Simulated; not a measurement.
# Se4Y4F4, r2SCAN with spin-orbit coupling: a self-consistent calculation at fixed positions

Program: an electronic-structure code (development build), plane waves with its own PAW datasets. The cell is strained, with displaced atoms. It was generated, and needn't be a real material.

## Input

Lengths are in Å, energies in eV and positions fractional. Keys for the starting density, mixing and convergence are left out.

```yaml
crystal:
  lattice:
    - [9.645367, -0.050511, 0.03951]
    - [-0.032176, 6.092766, 0.030218]
    - [0.016263, 0.019526, 3.979563]
  atoms:
    - { symbol: Se, position: [0.426763, 0.234636, 0.269832] }
    - { symbol: Se, position: [0.58926, 0.760122, 0.757608] }
    - { symbol: Se, position: [0.918044, 0.272812, 0.252287] }
    - { symbol: Se, position: [0.069015, 0.740638, 0.743728] }
    - { symbol: "Y", position: [0.157478, 0.02056, 0.250641] }
    - { symbol: "Y", position: [0.83673, 0.963534, 0.768253] }
    - { symbol: "Y", position: [0.664441, 0.4781, 0.261678] }
    - { symbol: "Y", position: [0.333602, 0.526878, 0.759495] }
    - { symbol: F, position: [0.46522, 0.096526, 0.746728] }
    - { symbol: F, position: [0.530407, 0.898351, 0.270449] }
    - { symbol: F, position: [0.966015, 0.414741, 0.78024] }
    - { symbol: F, position: [0.025065, 0.596, 0.225562] }
kpoints:
  mp_grid: { grid: [2, 3, 5], shift: [0.0, 0.0, 0.0] }
magnetization:
  noncollinear: true
  spin_orbit: true
scf:
  occupations: { method: gaussian, width: 0.0271 }
hamiltonian:
  pseudopotentials: { kind: paw_fr }
  xc: r2scan
basis:
  ecutwfc: 500
```

## Result

- Free energy: -40560.0051 eV per cell, -3380.0004 eV per atom (its zero depends on the PAW datasets)
- Energy extrapolated to zero smearing: -40560.0051 eV per cell
- Valence electrons: 136
- k-points at the start of the run: 16
- Spin: spinor wavefunctions, with every site's spin moment under 0.01 μB

Electrons near each atom are the smooth valence density's integral over a sphere (radii in Å: Se 1.40, Y 1.40, F 0.96). The spheres may overlap, only waves up to 11 Å⁻¹ are summed, and the values aren't ionic charges.

| Atom | Electrons |
|---|---|
| Se 1 | 15.25 |
| Se 2 | 15.31 |
| Se 3 | 15.28 |
| Se 4 | 15.35 |
| Y 5 | 8.90 |
| Y 6 | 8.95 |
| Y 7 | 8.94 |
| Y 8 | 8.84 |
| F 9 | 6.74 |
| F 10 | 6.74 |
| F 11 | 6.76 |
| F 12 | 6.76 |

Long-wave Fourier components of the smooth valence density, as its integral over the cell times exp(-iG·r), in electrons:

| h k l | d, Å | Re | Im |
|---|---|---|---|
| 1 0 0 | 9.645 | 1.12 | 2.84 |
| 0 1 0 | 6.092 | -1.02 | 1.86 |
| 1 -1 0 | 5.176 | -7.10 | -2.96 |
| 1 1 0 | 5.126 | -10.2 | 0.49 |
| 2 0 0 | 4.822 | 39.7 | 0.49 |
| 0 0 1 | 3.979 | 0.16 | 0.06 |
| 2 -1 0 | 3.801 | -42.8 | -1.03 |
| 2 1 0 | 3.762 | 42.8 | -1.46 |
| 1 0 1 | 3.689 | 3.22 | 1.78 |
| 1 0 -1 | 3.668 | 3.77 | 0.24 |
| 0 1 1 | 3.347 | -39.3 | 2.08 |
| 0 1 -1 | 3.317 | 35.8 | 1.01 |
| 3 0 0 | 3.215 | 2.90 | 0.45 |
| 1 1 1 | 3.163 | -18.3 | -2.08 |

This state isn't known to be the ground state.
